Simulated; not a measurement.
# NiBa7F16, PBEsol: a self-consistent calculation at fixed positions

Program: an electronic-structure code (development build), plane waves with its own PAW datasets. The cell is a crystal's, with a point defect. It was generated, and needn't be a real material.

## Input

Lengths are in Å, energies in eV and positions fractional. Keys for the starting density, mixing and convergence are left out.

```yaml
crystal:
  lattice:
    - [0.0, 6.25849949, 6.25849949]
    - [6.25849949, 0.0, 6.25849949]
    - [6.25849949, 6.25849949, 0.0]
  atoms:
    - { symbol: Ni, position: [0.0, 0.0, 0.0], spin: 3.0 }
    - { symbol: Ba, position: [0.0, 0.0, 0.5] }
    - { symbol: Ba, position: [0.0, 0.5, 0.0] }
    - { symbol: Ba, position: [0.0, 0.5, 0.5] }
    - { symbol: Ba, position: [0.5, 0.0, 0.0] }
    - { symbol: Ba, position: [0.5, 0.0, 0.5] }
    - { symbol: Ba, position: [0.5, 0.5, 0.0] }
    - { symbol: Ba, position: [0.5, 0.5, 0.5] }
    - { symbol: F, position: [0.128013305, 0.128013305, 0.128013305] }
    - { symbol: F, position: [0.128013305, 0.128013305, 0.615960084] }
    - { symbol: F, position: [0.128013305, 0.615960084, 0.128013305] }
    - { symbol: F, position: [0.125, 0.625, 0.625] }
    - { symbol: F, position: [0.615960084, 0.128013305, 0.128013305] }
    - { symbol: F, position: [0.625, 0.125, 0.625] }
    - { symbol: F, position: [0.625, 0.625, 0.125] }
    - { symbol: F, position: [0.625, 0.625, 0.625] }
    - { symbol: F, position: [0.375, 0.375, 0.375] }
    - { symbol: F, position: [0.375, 0.375, 0.875] }
    - { symbol: F, position: [0.375, 0.875, 0.375] }
    - { symbol: F, position: [0.384039916, 0.871986695, 0.871986695] }
    - { symbol: F, position: [0.875, 0.375, 0.375] }
    - { symbol: F, position: [0.871986695, 0.384039916, 0.871986695] }
    - { symbol: F, position: [0.871986695, 0.871986695, 0.384039916] }
    - { symbol: F, position: [0.871986695, 0.871986695, 0.871986695] }
kpoints:
  mp_grid: { grid: [3, 3, 3], shift: [0.0, 0.0, 0.0] }
magnetization:
  spin_polarized: true
scf:
  occupations: { method: gaussian, width: 0.0647 }
hamiltonian:
  pseudopotentials: { kind: paw }
  xc: pbesol
basis:
  ecutwfc: 420
total_charge: 1
```

## Result

- Free energy: -59689.9199 eV per cell, -2487.0800 eV per atom (its zero depends on the PAW datasets)
- Energy extrapolated to zero smearing: -59689.8994 eV per cell
- Valence electrons: 199
- k-points at the start of the run: 14 (the crystal's symmetry wasn't imposed)
- Spin: collinear
- Total spin moment of the cell: about 3.0 μB

Electrons near each atom are the smooth valence density's integral over a sphere (radii in Å: Ni 1.38, Ba 1.40, F 0.96). The spheres may overlap, only waves up to 11 Å⁻¹ are summed, and the values aren't ionic charges. The spin moments are the program's own, from other spheres that don't overlap.

| Atom | Electrons | Spin moment, μB |
|---|---|---|
| Ni 1 | 16.23 | 1.67 |
| Ba 2 | 7.34 | 0.00 |
| Ba 3 | 7.34 | 0.00 |
| Ba 4 | 7.34 | 0.00 |
| Ba 5 | 7.34 | 0.00 |
| Ba 6 | 7.34 | 0.00 |
| Ba 7 | 7.34 | 0.00 |
| Ba 8 | 7.33 | 0.00 |
| F 9 | 6.61 | 0.11 |
| F 10 | 6.62 | 0.11 |
| F 11 | 6.62 | 0.11 |
| F 12 | 6.66 | 0.06 |
| F 13 | 6.62 | 0.11 |
| F 14 | 6.66 | 0.06 |
| F 15 | 6.66 | 0.06 |
| F 16 | 6.66 | 0.06 |
| F 17 | 6.66 | 0.06 |
| F 18 | 6.66 | 0.06 |
| F 19 | 6.66 | 0.06 |
| F 20 | 6.61 | 0.11 |
| F 21 | 6.66 | 0.06 |
| F 22 | 6.62 | 0.11 |
| F 23 | 6.62 | 0.11 |
| F 24 | 6.61 | 0.11 |

Long-wave Fourier components of the smooth valence density, as its integral over the cell times exp(-iG·r), in electrons:

| h k l | d, Å | Re | Im |
|---|---|---|---|
| 0 1 0 | 7.227 | 7.56 | 0.00 |
| 1 0 0 | 7.227 | 7.57 | 0.00 |
| 1 1 1 | 7.227 | 7.57 | 0.00 |
| 0 0 1 | 7.227 | 7.57 | 0.00 |
| 0 1 1 | 6.258 | 6.87 | 0.00 |
| 1 0 1 | 6.258 | 6.87 | 0.00 |
| 1 1 0 | 6.258 | 6.87 | 0.00 |
| 1 2 1 | 4.425 | 9.39 | 0.00 |
| 2 1 1 | 4.425 | 9.40 | 0.00 |
| 0 1 -1 | 4.425 | 9.39 | 0.00 |
| 1 0 -1 | 4.425 | 9.40 | 0.00 |
| 1 1 2 | 4.425 | 9.40 | 0.00 |
| 1 -1 0 | 4.425 | 9.39 | 0.00 |
| 1 2 2 | 3.774 | 9.40 | 0.00 |

This state isn't known to be the ground state.
